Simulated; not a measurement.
# CN2H4, r2SCAN: a self-consistent calculation at fixed positions

Program: an electronic-structure code (development build), plane waves with its own PAW datasets. The system is an isolated atom, molecule or cluster in a periodic box.

## Input

Lengths are in Å, energies in eV and positions fractional. Keys for the starting density, mixing and convergence are left out.

```yaml
crystal:
  lattice:
    - [10.631091, 0.0, 0.0]
    - [0.0, 9.014275, 0.0]
    - [0.0, 0.0, 8.676742]
  atoms:
    - { symbol: C, position: [0.429087344, 0.509227562, 0.534989208] }
    - { symbol: "N", position: [0.513469519, 0.603027605, 0.496880557] }
    - { symbol: "N", position: [0.644512573, 0.55818025, 0.487637099] }
    - { symbol: H, position: [0.456204786, 0.396972395, 0.563008708] }
    - { symbol: H, position: [0.336599367, 0.534058314, 0.541728227] }
    - { symbol: H, position: [0.648227604, 0.471033018, 0.412415001] }
    - { symbol: H, position: [0.663400633, 0.513718704, 0.587584999] }
kpoints:
  mp_grid: { grid: [1, 1, 1], shift: [0.0, 0.0, 0.0] }
magnetization:
  spin_polarized: false
scf:
  occupations: { method: fixed }
  lower_state_search: "off"
hamiltonian:
  pseudopotentials: { kind: paw }
  xc: r2scan
basis:
  ecutwfc: 500
```

## Result

- Free energy: -1083.4919 eV per cell, -154.7846 eV per atom (its zero depends on the PAW datasets)
- Valence electrons: 18
- k-points at the start of the run: 1
- Spin: not polarised

Electrons near each atom are the smooth valence density's integral over a sphere (radii in Å: C 1.06, N 1.02, H 0.66). The spheres may overlap, only waves up to 11 Å⁻¹ are summed, and the values aren't ionic charges.

| Atom | Electrons |
|---|---|
| C 1 | 4.87 |
| N 2 | 5.38 |
| N 3 | 5.49 |
| H 4 | 0.89 |
| H 5 | 0.98 |
| H 6 | 0.96 |
| H 7 | 1.05 |

Long-wave Fourier components of the smooth valence density, as its integral over the cell times exp(-iG·r), in electrons:

| h k l | d, Å | Re | Im |
|---|---|---|---|
| 1 0 0 | 10.631 | -13.8 | 3.14 |
| 0 1 0 | 9.014 | -15.4 | 4.66 |
| 0 0 1 | 8.677 | -16.6 | 0.85 |
| 1 1 0 | 6.875 | 10.1 | -6.39 |
| 1 -1 0 | 6.875 | 13.1 | 0.99 |
| 1 0 1 | 6.722 | 13.6 | -3.67 |
| 1 0 -1 | 6.722 | 11.8 | -2.13 |
| 0 1 1 | 6.251 | 14.4 | -5.22 |
| 0 1 -1 | 6.251 | 13.9 | -3.62 |
| 1 1 1 | 5.389 | -10.4 | 6.76 |
| 1 1 -1 | 5.389 | -8.26 | 5.23 |
| 1 -1 1 | 5.389 | -12.7 | -0.37 |
| 1 -1 -1 | 5.389 | -11.6 | -1.68 |
| 2 0 0 | 5.316 | 5.12 | -2.67 |

This state isn't known to be the ground state.
